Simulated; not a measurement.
# Li2Zn2P2Ca, PBE: a self-consistent calculation at fixed positions

Program: an electronic-structure code (development build), plane waves with its own PAW datasets. The cell is a crystal's, with a point defect. It was generated, and needn't be a real material.

## Input

Lengths are in Å, energies in eV and positions fractional. Keys for the starting density, mixing and convergence are left out.

```yaml
crystal:
  lattice:
    - [-3.130182, 6.30386, 3.231923]
    - [3.169554, 0.040215, 3.190865]
    - [3.197115, 3.179069, 0.012655]
  atoms:
    - { symbol: Li, position: [0.378186, 0.152941, 0.719554] }
    - { symbol: Li, position: [0.898995, 0.61441, 0.722548] }
    - { symbol: Zn, position: [0.11548, 0.352437, 0.25254] }
    - { symbol: Zn, position: [0.640808, 0.950555, 0.213388] }
    - { symbol: P, position: [0.029034, 0.027718, 0.018978] }
    - { symbol: P, position: [0.500743, 0.549459, 0.93601] }
    - { symbol: Ca, position: [0.743381, 0.230079, 0.600633] }
kpoints:
  mp_grid: { grid: [3, 5, 5], shift: [0.5, 0.5, 0.0] }
magnetization:
  spin_polarized: false
scf:
  occupations: { method: fermi_dirac }
  lower_state_search: "off"
hamiltonian:
  pseudopotentials: { kind: paw }
  xc: pbe
total_charge: -1
basis:
  ecutwfc: 420
```

## Result

- Free energy: -10368.4571 eV per cell, -1481.2082 eV per atom (its zero depends on the PAW datasets)
- Energy extrapolated to zero smearing: -10368.4047 eV per cell
- Valence electrons: 51
- k-points at the start of the run: 38
- Spin: not polarised

Electrons near each atom are the smooth valence density's integral over a sphere (radii in Å: Li 1.40, Zn 1.40, P 1.39, Ca 1.40). The spheres may overlap, only waves up to 11 Å⁻¹ are summed, and the values aren't ionic charges.

| Atom | Electrons |
|---|---|
| Li 1 | 2.79 |
| Li 2 | 2.88 |
| Zn 3 | 11.27 |
| Zn 4 | 11.50 |
| P 5 | 4.48 |
| P 6 | 4.44 |
| Ca 7 | 8.93 |

Long-wave Fourier components of the smooth valence density, as its integral over the cell times exp(-iG·r), in electrons:

| h k l | d, Å | Re | Im |
|---|---|---|---|
| 1 0 0 | 7.326 | 1.04 | 9.05 |
| 0 1 1 | 3.844 | 1.05 | 2.25 |
| 0 1 0 | 3.827 | 3.94 | -11.4 |
| 1 0 1 | 3.817 | -4.11 | -6.70 |
| 1 1 1 | 3.694 | 0.62 | 15.9 |
| 0 0 1 | 3.674 | 0.98 | -9.73 |
| 2 0 0 | 3.663 | -1.56 | -15.9 |
| 1 -1 0 | 3.631 | -4.28 | 15.2 |
| 1 1 0 | 3.195 | -9.87 | 3.13 |
| 1 -1 -1 | 3.173 | -11.9 | 3.25 |
| 2 0 1 | 3.155 | -12.4 | -4.50 |
| 2 1 1 | 2.934 | -6.32 | -1.95 |
| 1 0 -1 | 2.926 | 1.24 | -1.05 |
| 2 -1 0 | 2.879 | 0.95 | -8.27 |

This state isn't known to be the ground state.
